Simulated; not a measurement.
# GdZn6Ge3, r2SCAN: a self-consistent calculation at fixed positions

Program: an electronic-structure code (development build), plane waves with its own PAW datasets. The cell is a crystal's, with a point defect. It was generated, and needn't be a real material.

## Input

Lengths are in Å, energies in eV and positions fractional. Keys for the starting density, mixing and convergence are left out.

```yaml
crystal:
  lattice:
    - [3.716441, 6.37213, -0.006845]
    - [-3.746551, 6.389514, 0.041079]
    - [-0.02543, 0.010488, 3.905925]
  atoms:
    - { symbol: Gd, position: [0.340984, 0.331234, 0.983903] }
    - { symbol: Zn, position: [0.722187, 0.278338, 0.496924] }
    - { symbol: Zn, position: [0.294832, 0.002104, 0.48924] }
    - { symbol: Zn, position: [0.002453, 0.700736, 0.47691] }
    - { symbol: Ge, position: [0.405045, 0.597723, 0.466472] }
    - { symbol: Ge, position: [0.634119, 0.99122, 0.482478] }
    - { symbol: Ge, position: [0.979271, 0.389163, 0.536325] }
    - { symbol: Zn, position: [0.200487, 0.798955, 0.036611] }
    - { symbol: Zn, position: [0.80241, 0.99547, 0.004827] }
    - { symbol: Zn, position: [0.988056, 0.180449, 0.024225] }
kpoints:
  mp_grid: { grid: [3, 3, 5], shift: [0.5, 0.0, 0.5] }
magnetization:
  spin_polarized: false
scf:
  occupations: { method: gaussian, width: 0.2739 }
  lower_state_search: standard
hamiltonian:
  pseudopotentials: { kind: paw }
  xc: r2scan
basis:
  ecutwfc: 500
```

## Result

- Free energy: -42201.6751 eV per cell, -4220.1675 eV per atom (its zero depends on the PAW datasets)
- Energy extrapolated to zero smearing: -42201.5688 eV per cell
- Valence electrons: 132
- k-points at the start of the run: 23
- Spin: not polarised

Electrons near each atom are the smooth valence density's integral over a sphere (radii in Å: Gd 1.40, Zn 1.40, Ge 1.40). The spheres may overlap, only waves up to 11 Å⁻¹ are summed, and the values aren't ionic charges.

| Atom | Electrons |
|---|---|
| Gd 1 | 15.91 |
| Zn 2 | 11.58 |
| Zn 3 | 11.32 |
| Zn 4 | 11.41 |
| Ge 5 | 13.18 |
| Ge 6 | 13.29 |
| Ge 7 | 13.16 |
| Zn 8 | 11.61 |
| Zn 9 | 11.77 |
| Zn 10 | 11.64 |

Long-wave Fourier components of the smooth valence density, as its integral over the cell times exp(-iG·r), in electrons:

| h k l | d, Å | Re | Im |
|---|---|---|---|
| 0 1 0 | 6.455 | 9.47 | -13.4 |
| 1 0 0 | 6.429 | 8.97 | -8.22 |
| 1 1 0 | 6.381 | 11.9 | 14.1 |
| 0 0 1 | 3.906 | -20.0 | -5.89 |
| 1 -1 0 | 3.731 | -15.1 | 14.7 |
| 1 2 0 | 3.703 | -16.3 | 11.1 |
| 2 1 0 | 3.688 | -15.1 | -14.5 |
| 0 1 1 | 3.362 | 16.4 | -12.2 |
| 1 0 -1 | 3.350 | 10.3 | -13.1 |
| 1 1 1 | 3.339 | 11.7 | 5.34 |
| 1 0 1 | 3.325 | 6.85 | -11.0 |
| 1 1 -1 | 3.323 | 9.28 | 17.1 |
| 0 1 -1 | 3.321 | 5.18 | -5.35 |
| 0 2 0 | 3.228 | -1.20 | 7.50 |

This state isn't known to be the ground state.
